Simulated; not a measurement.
# B2Na6Se6, PBE: a self-consistent calculation at fixed positions

Program: an electronic-structure code (development build), plane waves with its own PAW datasets. The cell is a known structure type with other elements put in, at an estimated volume. It was generated, and needn't be a real material.

## Input

Lengths are in Å, energies in eV and positions fractional. Keys for the starting density, mixing and convergence are left out.

```yaml
crystal:
  lattice:
    - [0.0, 6.930201, 0.0]
    - [6.163241, -3.465101, 0.0]
    - [-2.034987, 3.465101, -7.705606]
  atoms:
    - { symbol: B, position: [0.9217, 0.75, 0.75] }
    - { symbol: B, position: [0.0783, 0.25, 0.25] }
    - { symbol: Na, position: [0.61623, 0.30978, 0.5043] }
    - { symbol: Na, position: [0.81075, 0.19022, 0.9957] }
    - { symbol: Na, position: [0.38377, 0.69022, 0.4957] }
    - { symbol: Na, position: [0.18925, 0.80978, 0.0043] }
    - { symbol: Se, position: [0.64347, 0.75, 0.75] }
    - { symbol: Se, position: [0.35653, 0.25, 0.25] }
    - { symbol: Na, position: [0.5, 0.5, 0.0] }
    - { symbol: Na, position: [0.0, 0.0, 0.5] }
    - { symbol: Se, position: [0.1934, 0.01779, 0.74679] }
    - { symbol: Se, position: [0.9224, 0.48221, 0.75321] }
    - { symbol: Se, position: [0.8066, 0.98221, 0.25321] }
    - { symbol: Se, position: [0.0776, 0.51779, 0.24679] }
kpoints:
  mp_grid: { grid: [3, 3, 3], shift: [0.0, 0.5, 0.5] }
magnetization:
  spin_polarized: false
scf:
  occupations: { method: fermi_dirac, width: 0.0152 }
  lower_state_search: "off"
hamiltonian:
  pseudopotentials: { kind: paw }
  xc: pbe
basis:
  ecutwfc: 420
```

## Result

- Free energy: -42055.6948 eV per cell, -3003.9782 eV per atom (its zero depends on the PAW datasets)
- Energy extrapolated to zero smearing: -42055.6948 eV per cell
- Valence electrons: 156
- k-points at the start of the run: 10
- Spin: not polarised

Electrons near each atom are the smooth valence density's integral over a sphere (radii in Å: B 1.15, Na 1.40, Se 1.40). The spheres may overlap, only waves up to 11 Å⁻¹ are summed, and the values aren't ionic charges.

| Atom | Electrons |
|---|---|
| B 1 | 3.18 |
| B 2 | 3.18 |
| Na 3 | 8.24 |
| Na 4 | 8.24 |
| Na 5 | 8.24 |
| Na 6 | 8.24 |
| Se 7 | 15.26 |
| Se 8 | 15.26 |
| Na 9 | 8.26 |
| Na 10 | 8.26 |
| Se 11 | 15.26 |
| Se 12 | 15.26 |
| Se 13 | 15.26 |
| Se 14 | 15.26 |

Long-wave Fourier components of the smooth valence density, as its integral over the cell times exp(-iG·r), in electrons:

| h k l | d, Å | Re | Im |
|---|---|---|---|
| 1 0 0 | 5.843 | 15.8 | 0.00 |
| 1 -1 1 | 5.843 | 15.8 | 0.00 |
| 0 1 -1 | 5.433 | 20.3 | 0.00 |
| 1 0 1 | 5.356 | -9.54 | 0.00 |
| 1 -1 0 | 5.356 | 9.54 | 0.00 |
| 0 1 1 | 4.221 | -28.4 | 0.00 |
| 1 0 -1 | 4.173 | 12.6 | 0.00 |
| 1 -1 2 | 4.173 | -12.6 | 0.00 |
| 0 0 2 | 3.853 | -35.6 | 0.00 |
| 1 0 2 | 3.674 | -24.8 | 0.00 |
| 1 -1 -1 | 3.674 | -24.8 | 0.00 |
| 1 1 0 | 3.534 | 6.39 | 0.00 |
| 1 -2 1 | 3.534 | -6.39 | 0.00 |
| 2 -1 1 | 3.465 | -7.32 | 0.00 |

This state isn't known to be the ground state.
